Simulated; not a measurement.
# PdCl4K2, r2SCAN: a self-consistent calculation at fixed positions

Program: an electronic-structure code (development build), plane waves with its own PAW datasets. The cell matches entry 1010315 of the Crystallography Open Database, at 0.973 times its volume per atom.

## Input

Lengths are in Å, energies in eV and positions fractional. Keys for the starting density, mixing and convergence are left out.

```yaml
crystal:
  lattice:
    - [6.9857486, 0.0, 0.0]
    - [0.0, 6.9857486, 0.0]
    - [0.0, 0.0, 4.06263394]
  atoms:
    - { symbol: Pd, position: [0.0, 0.0, 0.0] }
    - { symbol: Cl, position: [0.23, 0.23, 0.0] }
    - { symbol: Cl, position: [0.77, 0.23, 0.0] }
    - { symbol: Cl, position: [0.77, 0.77, 0.0] }
    - { symbol: Cl, position: [0.23, 0.77, 0.0] }
    - { symbol: K, position: [0.5, 0.0, 0.5] }
    - { symbol: K, position: [0.0, 0.5, 0.5] }
kpoints:
  mp_grid: { grid: [3, 3, 5], shift: [0.0, 0.0, 0.0] }
magnetization:
  spin_polarized: false
scf:
  occupations: { method: tetrahedron }
  lower_state_search: "off"
hamiltonian:
  pseudopotentials: { kind: paw }
  xc: r2scan
basis:
  ecutwfc: 500
```

## Result

- Free energy: -14416.0769 eV per cell, -2059.4396 eV per atom (its zero depends on the PAW datasets)
- Valence electrons: 64
- k-points at the start of the run: 9
- Spin: not polarised

Electrons near each atom are the smooth valence density's integral over a sphere (radii in Å: Pd 1.40, Cl 1.28, K 1.40). The spheres may overlap, only waves up to 11 Å⁻¹ are summed, and the values aren't ionic charges.

| Atom | Electrons |
|---|---|
| Pd 1 | 17.52 |
| Cl 2 | 6.29 |
| Cl 3 | 6.29 |
| Cl 4 | 6.29 |
| Cl 5 | 6.29 |
| K 6 | 7.82 |
| K 7 | 7.82 |

Long-wave Fourier components of the smooth valence density, as its integral over the cell times exp(-iG·r), in electrons:

| h k l | d, Å | Re | Im |
|---|---|---|---|
| 0 1 0 | 6.986 | 19.5 | 0.00 |
| 1 0 0 | 6.986 | 19.5 | 0.00 |
| 1 1 0 | 4.940 | 1.52 | 0.00 |
| 1 -1 0 | 4.940 | 1.52 | 0.00 |
| 0 0 1 | 4.063 | 20.7 | 0.00 |
| 0 1 1 | 3.512 | 15.0 | 0.00 |
| 0 1 -1 | 3.512 | 15.0 | 0.00 |
| 1 0 1 | 3.512 | 15.0 | 0.00 |
| 1 0 -1 | 3.512 | 15.0 | 0.00 |
| 0 2 0 | 3.493 | 7.79 | 0.00 |
| 2 0 0 | 3.493 | 7.79 | 0.00 |
| 1 1 1 | 3.138 | 22.6 | 0.00 |
| 1 1 -1 | 3.138 | 22.6 | 0.00 |
| 1 -1 1 | 3.138 | 22.6 | 0.00 |

This state isn't known to be the ground state.
